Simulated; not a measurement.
# Ba2Cr2O6, r2SCAN +U: a self-consistent calculation at fixed positions

Program: an electronic-structure code (development build), plane waves with its own PAW datasets. The cell is a known structure type with other elements put in, at an estimated volume. It was generated, and needn't be a real material.

## Input

Lengths are in Å, energies in eV and positions fractional. Keys for the starting density, mixing and convergence are left out.

```yaml
crystal:
  lattice:
    - [-7.90356381, 0.0, 0.0]
    - [0.0, -2.81220348, 2.8196365]
    - [0.0, 2.81220348, 2.8196365]
  atoms:
    - { symbol: Ba, position: [0.0, 0.0, 0.0] }
    - { symbol: Ba, position: [0.5, 0.0, 0.0] }
    - { symbol: Cr, position: [0.25, 0.5169, 0.5169] }
    - { symbol: Cr, position: [0.75, 0.5169, 0.5169] }
    - { symbol: O, position: [0.0, 0.401, 0.401] }
    - { symbol: O, position: [0.5, 0.401, 0.401] }
    - { symbol: O, position: [0.25, 0.9926, 0.5046] }
    - { symbol: O, position: [0.75, 0.9926, 0.5046] }
    - { symbol: O, position: [0.25, 0.5046, 0.9926] }
    - { symbol: O, position: [0.75, 0.5046, 0.9926] }
kpoints:
  mp_grid: { grid: [3, 5, 5], shift: [0.5, 0.5, 0.5] }
magnetization:
  spin_polarized: true
scf:
  occupations: { method: fermi_dirac }
hamiltonian:
  pseudopotentials: { kind: paw }
  xc: r2scan
  hubbard:
    projectors: all-electron-ortho-atomic
    sites: [{ species: Cr, l: d, u_eff: 1.52 }]
basis:
  ecutwfc: 500
```

## Result

- Free energy: -22111.2717 eV per cell, -2211.1272 eV per atom (its zero depends on the PAW datasets)
- Energy extrapolated to zero smearing: -22111.1898 eV per cell
- Valence electrons: 84
- k-points at the start of the run: 18
- Spin: collinear
- Total spin moment of the cell: about 4.0 μB

Electrons near each atom are the smooth valence density's integral over a sphere (radii in Å: Ba 1.40, Cr 1.40, O 0.95). The spheres may overlap, only waves up to 11 Å⁻¹ are summed, and the values aren't ionic charges. The spin moments are the program's own, from other spheres that don't overlap.

| Atom | Electrons | Spin moment, μB |
|---|---|---|
| Ba 1 | 7.53 | -0.01 |
| Ba 2 | 7.53 | -0.01 |
| Cr 3 | 13.85 | 2.06 |
| Cr 4 | 13.85 | 2.06 |
| O 5 | 5.69 | -0.20 |
| O 6 | 5.69 | -0.20 |
| O 7 | 5.70 | -0.15 |
| O 8 | 5.70 | -0.15 |
| O 9 | 5.70 | -0.15 |
| O 10 | 5.70 | -0.15 |

Long-wave Fourier components of the smooth valence density, as the integral over the cell of the density times exp(-iG·r), in electrons:

| h k l | d, Å | Re | Im |
|---|---|---|---|
| 0 0 1 | 3.982 | -19.1 | -2.94 |
| 0 1 0 | 3.982 | -19.1 | -2.94 |
| 2 0 0 | 3.952 | -21.2 | 0.00 |
| 0 1 1 | 2.820 | 8.82 | 4.18 |
| 0 1 -1 | 2.812 | 15.0 | 0.00 |
| 2 0 1 | 2.805 | 16.5 | -7.58 |
| 2 0 -1 | 2.805 | 16.5 | 7.58 |
| 2 1 0 | 2.805 | 16.5 | -7.58 |
| 2 -1 0 | 2.805 | 16.5 | 7.58 |
| 2 1 1 | 2.295 | 5.47 | 10.4 |
| 2 -1 -1 | 2.295 | 5.47 | -10.4 |
| 2 1 -1 | 2.291 | 9.93 | 0.00 |
| 2 -1 1 | 2.291 | 9.93 | 0.00 |
| 0 0 2 | 1.991 | 28.4 | 3.20 |

This state isn't known to be the ground state.
